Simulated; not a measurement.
# Se8Ho4Cu2Rb2, a composed functional: a self-consistent calculation at fixed positions

Program: an electronic-structure code (development build), plane waves with its own PAW datasets. The cell is a known structure type with other elements put in, at an estimated volume. It was generated, and needn't be a real material.

## Input

Lengths are in Å, energies in eV and positions fractional. Keys for the starting density, mixing and convergence are left out.

```yaml
crystal:
  lattice:
    - [4.08499, 0.0, 0.0]
    - [2.042495, -6.906031, 0.0]
    - [0.0, 0.0, -14.216566]
  atoms:
    - { symbol: Se, position: [0.4365, 0.127, 0.75] }
    - { symbol: Se, position: [0.5635, 0.873, 0.25] }
    - { symbol: Se, position: [0.0, 0.0, 0.0] }
    - { symbol: Se, position: [0.0, 0.0, 0.5] }
    - { symbol: Se, position: [0.734, 0.532, 0.8887] }
    - { symbol: Se, position: [0.266, 0.468, 0.3887] }
    - { symbol: Se, position: [0.266, 0.468, 0.1113] }
    - { symbol: Se, position: [0.734, 0.532, 0.6113] }
    - { symbol: Ho, position: [0.63424, 0.73152, 0.06436] }
    - { symbol: Ho, position: [0.36576, 0.26848, 0.56436] }
    - { symbol: Ho, position: [0.36576, 0.26848, 0.93564] }
    - { symbol: Ho, position: [0.63424, 0.73152, 0.43564] }
    - { symbol: Cu, position: [0.8397, 0.3206, 0.75] }
    - { symbol: Cu, position: [0.1603, 0.6794, 0.25] }
    - { symbol: Rb, position: [0.1129, 0.7742, 0.75] }
    - { symbol: Rb, position: [0.8871, 0.2258, 0.25] }
kpoints:
  mp_grid: { grid: [5, 3, 2], shift: [0.5, 0.5, 0.0] }
magnetization:
  spin_polarized: false
scf:
  occupations: { method: fermi_dirac }
  lower_state_search: "off"
hamiltonian:
  pseudopotentials: { kind: paw }
  xc:
    exchange: { pbe: { weight: 1.0, kappa: 1.24, mu: 0.2634 } }
    correlation: lyp
basis:
  ecutwfc: 420
```

## Result

- Free energy: -109383.8387 eV per cell, -6836.4899 eV per atom (its zero depends on the PAW datasets)
- Energy extrapolated to zero smearing: -109382.6864 eV per cell
- Valence electrons: 268
- k-points at the start of the run: 16
- Spin: not polarised

Electrons near each atom are the smooth valence density's integral over a sphere (radii in Å: Se 1.40, Ho 1.40, Cu 1.40, Rb 1.40). The spheres may overlap, only waves up to 11 Å⁻¹ are summed, and the values aren't ionic charges.

| Atom | Electrons |
|---|---|
| Se 1 | 15.21 |
| Se 2 | 15.21 |
| Se 3 | 15.13 |
| Se 4 | 15.13 |
| Se 5 | 15.22 |
| Se 6 | 15.22 |
| Se 7 | 15.22 |
| Se 8 | 15.22 |
| Ho 9 | 18.91 |
| Ho 10 | 18.91 |
| Ho 11 | 18.91 |
| Ho 12 | 18.91 |
| Cu 13 | 18.62 |
| Cu 14 | 18.62 |
| Rb 15 | 7.53 |
| Rb 16 | 7.53 |

Long-wave Fourier components of the smooth valence density, as its integral over the cell times exp(-iG·r), in electrons:

| h k l | d, Å | Re | Im |
|---|---|---|---|
| 0 0 2 | 7.108 | 11.6 | 0.00 |
| 0 1 0 | 6.906 | -29.6 | 0.00 |
| 0 1 1 | 6.212 | 59.8 | 0.00 |
| 0 1 -1 | 6.212 | -59.8 | 0.00 |
| 0 1 2 | 4.953 | 6.18 | 0.00 |
| 0 1 -2 | 4.953 | 6.18 | 0.00 |
| 1 0 0 | 3.917 | -19.3 | 0.00 |
| 1 1 0 | 3.917 | -19.3 | 0.00 |
| 0 1 3 | 3.907 | 13.6 | 0.00 |
| 0 1 -3 | 3.907 | -13.6 | 0.00 |
| 1 0 1 | 3.776 | -23.9 | 0.00 |
| 1 0 -1 | 3.776 | 23.9 | 0.00 |
| 1 1 1 | 3.776 | 23.9 | 0.00 |
| 1 1 -1 | 3.776 | -23.9 | 0.00 |

This state isn't known to be the ground state.
